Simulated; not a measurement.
# CrS2K, r2SCAN0: a self-consistent calculation at fixed positions

Program: an electronic-structure code (development build), plane waves with its own PAW datasets. The cell is a crystal's, with a point defect. It was generated, and needn't be a real material.

## Input

Lengths are in Å, energies in eV and positions fractional. Keys for the starting density, mixing and convergence are left out.

```yaml
crystal:
  lattice:
    - [3.616218, 0.050842, 0.018206]
    - [-1.764078, 3.145028, 0.04373]
    - [0.006139, -1.994697, 7.102517]
  atoms:
    - { symbol: Cr, position: [0.200463, 0.470141, 0.831058], spin: 3.0 }
    - { symbol: S, position: [0.692482, 0.515865, 0.147292], spin: 0.0 }
    - { symbol: K, position: [0.530035, 0.922126, 0.512145], spin: 0.0 }
    - { symbol: S, position: [0.909219, 0.058201, 0.976701], spin: 0.0 }
kpoints:
  mp_grid: { grid: [3, 4, 2], shift: [0, 0, 0] }
magnetization:
  spin_polarized: true
scf:
  occupations: { method: fermi_dirac }
hamiltonian:
  pseudopotentials: { kind: paw }
  xc: r2scan0
basis:
  ecutwfc: 500
```

## Result

The hybrid ran on the mesh above. Its free energy and density were then corrected to a 6×6×3 mesh, by adding the change that an r2SCAN run showed between the two meshes.

- Free energy: -6731.2918 eV per cell, -1682.8229 eV per atom (its zero depends on the PAW datasets)
- Valence electrons: 35
- k-points at the start of the run: 14
- Spin: collinear
- Total spin moment of the cell: about 3.3 μB

Electrons near each atom are the smooth valence density's integral over a sphere (radii in Å: Cr 1.40, S 1.32, K 1.40). The spheres may overlap, only waves up to 11 Å⁻¹ are summed, and the values aren't ionic charges. The spin moments are the program's own, from other spheres that don't overlap.

| Atom | Electrons | Spin moment, μB |
|---|---|---|
| Cr 1 | 13.71 | 2.89 |
| S 2 | 5.37 | -0.41 |
| K 3 | 7.91 | 0.05 |
| S 4 | 5.88 | -0.29 |

Long-wave Fourier components of the smooth valence density, as the integral over the cell of the density times exp(-iG·r), in electrons:

| h k l | d, Å | Re | Im |
|---|---|---|---|
| 0 0 1 | 7.135 | 6.81 | 8.38 |
| 0 0 2 | 3.567 | 2.17 | 5.86 |
| 1 0 0 | 3.155 | -0.78 | -4.12 |
| 0 1 -1 | 3.119 | -10.1 | 1.08 |
| 1 -1 0 | 3.075 | -2.31 | 12.4 |
| 0 1 0 | 3.066 | -5.00 | -0.05 |
| 1 0 -1 | 3.026 | -1.56 | -5.79 |
| 1 -1 1 | 2.974 | -5.08 | 0.13 |
| 1 0 1 | 2.763 | 16.1 | 0.39 |
| 1 -1 -1 | 2.694 | 14.5 | 3.73 |
| 0 1 -2 | 2.688 | 8.70 | 7.40 |
| 0 1 1 | 2.588 | -5.69 | -8.60 |
| 1 0 -2 | 2.522 | -12.0 | 1.47 |
| 1 -1 2 | 2.503 | -10.6 | -0.68 |

This state isn't known to be the ground state. The atoms' spin moments are those before the correction to the finer mesh. A hybrid can settle in a wrong state on a partly filled d or f shell, so these values are doubtful.
